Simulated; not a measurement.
# Mg2In2, PBE: a self-consistent calculation at fixed positions

Program: an electronic-structure code (development build), plane waves with its own PAW datasets. The cell is a known structure type with other elements put in, at an estimated volume, with no exact symmetry. It was generated, and needn't be a real material.

## Input

Lengths are in Å, energies in eV and positions fractional. Keys for the starting density, mixing and convergence are left out.

```yaml
crystal:
  lattice:
    - [4.49278387, -0.00919588, 0.13271447]
    - [-0.00919588, 4.71468198, 0.07244982]
    - [0.12726664, 0.06947547, 4.35440251]
  atoms:
    - { symbol: Mg, position: [0.894194, 0.500677, 0.467051] }
    - { symbol: Mg, position: [0.585585, 0.992962, 0.523078] }
    - { symbol: In, position: [0.015109, 0.994082, 0.075045] }
    - { symbol: In, position: [0.602285, 0.423294, 0.014096] }
kpoints:
  mp_grid: { grid: [4, 4, 4], shift: [0.5, 0.5, 0.5] }
magnetization:
  spin_polarized: false
scf:
  occupations: { method: cold, width: 0.0412 }
  lower_state_search: "off"
hamiltonian:
  pseudopotentials: { kind: paw }
  xc: pbe
basis:
  ecutwfc: 420
```

## Result

- Free energy: -15041.8840 eV per cell, -3760.4710 eV per atom (its zero depends on the PAW datasets)
- Energy extrapolated to zero smearing: -15041.8842 eV per cell
- Valence electrons: 46
- k-points at the start of the run: 32
- Spin: not polarised

Electrons near each atom are the smooth valence density's integral over a sphere (radii in Å: Mg 1.40, In 1.40). The spheres may overlap, only waves up to 11 Å⁻¹ are summed, and the values aren't ionic charges.

| Atom | Electrons |
|---|---|
| Mg 1 | 9.17 |
| Mg 2 | 9.00 |
| In 3 | 11.54 |
| In 4 | 11.64 |

Long-wave Fourier components of the smooth valence density, as the integral over the cell of the density times exp(-iG·r), in electrons:

| h k l | d, Å | Re | Im |
|---|---|---|---|
| 0 1 0 | 4.713 | 1.12 | -3.95 |
| 1 0 0 | 4.487 | 1.32 | 14.4 |
| 0 0 1 | 4.347 | 2.33 | -5.81 |
| 1 -1 0 | 3.259 | -0.30 | -8.94 |
| 0 1 1 | 3.247 | -0.24 | -4.26 |
| 1 1 0 | 3.241 | 3.91 | -2.79 |
| 1 0 1 | 3.218 | 1.81 | -9.21 |
| 0 1 -1 | 3.146 | 0.20 | -3.25 |
| 1 0 -1 | 3.034 | 0.77 | 0.88 |
| 1 1 1 | 2.682 | 22.0 | -3.98 |
| 1 -1 1 | 2.634 | 16.9 | -9.24 |
| 1 -1 -1 | 2.582 | 21.2 | -3.25 |
| 1 1 -1 | 2.522 | 24.0 | 2.68 |
| 0 2 0 | 2.356 | 21.7 | 5.73 |

This state isn't known to be the ground state.
